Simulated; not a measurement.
# GdOs5, PBE: a self-consistent calculation at fixed positions

Program: an electronic-structure code (development build), plane waves with its own PAW datasets. The cell is a known structure type with other elements put in, then strained and with its atoms displaced. It was generated, and needn't be a real material.

## Input

Lengths are in Å, energies in eV and positions fractional. Keys for the starting density, mixing and convergence are left out.

```yaml
crystal:
  lattice:
    - [5.131841, 0.095111, -0.000157]
    - [-2.483552, 4.542959, -0.010006]
    - [-0.000131, -0.009702, 4.352717]
  atoms:
    - { symbol: Gd, position: [0.020774, 0.988515, 0.002087] }
    - { symbol: Os, position: [0.504254, 0.989501, 0.502263] }
    - { symbol: Os, position: [0.477256, 0.486168, 0.497324] }
    - { symbol: Os, position: [0.002736, 0.478549, 0.483727] }
    - { symbol: Os, position: [0.308595, 0.644935, 0.992037] }
    - { symbol: Os, position: [0.670809, 0.319892, 0.02043] }
kpoints:
  mp_grid: { grid: [4, 4, 4], shift: [0.5, 0.0, 0.0] }
magnetization:
  spin_polarized: false
scf:
  occupations: { method: fermi_dirac }
  lower_state_search: "off"
hamiltonian:
  pseudopotentials: { kind: paw }
  xc: pbe
basis:
  ecutwfc: 420
```

## Result

- Free energy: -66246.3650 eV per cell, -11041.0608 eV per atom (its zero depends on the PAW datasets)
- Energy extrapolated to zero smearing: -66245.9415 eV per cell
- Valence electrons: 98
- k-points at the start of the run: 32
- Spin: not polarised

Electrons near each atom are the smooth valence density's integral over a sphere (radii in Å: Gd 1.40, Os 1.40). The spheres may overlap, only waves up to 11 Å⁻¹ are summed, and the values aren't ionic charges.

| Atom | Electrons |
|---|---|
| Gd 1 | 15.97 |
| Os 2 | 15.10 |
| Os 3 | 15.23 |
| Os 4 | 15.25 |
| Os 5 | 15.10 |
| Os 6 | 15.03 |

Long-wave Fourier components of the smooth valence density, as its integral over the cell times exp(-iG·r), in electrons:

| h k l | d, Å | Re | Im |
|---|---|---|---|
| 0 1 0 | 4.588 | -11.2 | -2.34 |
| 1 0 0 | 4.548 | -8.74 | -4.14 |
| 1 -1 0 | 4.409 | -12.0 | 1.50 |
| 0 0 1 | 4.353 | 1.47 | -2.39 |
| 0 1 -1 | 3.165 | 12.1 | -0.14 |
| 0 1 1 | 3.151 | 8.76 | 2.57 |
| 1 0 -1 | 3.148 | 10.9 | -0.07 |
| 1 0 1 | 3.141 | 13.8 | -1.43 |
| 1 -1 1 | 3.101 | 8.13 | -3.49 |
| 1 -1 -1 | 3.094 | 10.6 | -5.48 |
| 1 1 0 | 2.670 | 16.8 | 2.79 |
| 1 -2 0 | 2.586 | 15.8 | -5.60 |
| 2 -1 0 | 2.565 | 16.0 | -3.79 |
| 0 2 0 | 2.294 | 21.0 | 3.48 |

This state isn't known to be the ground state.
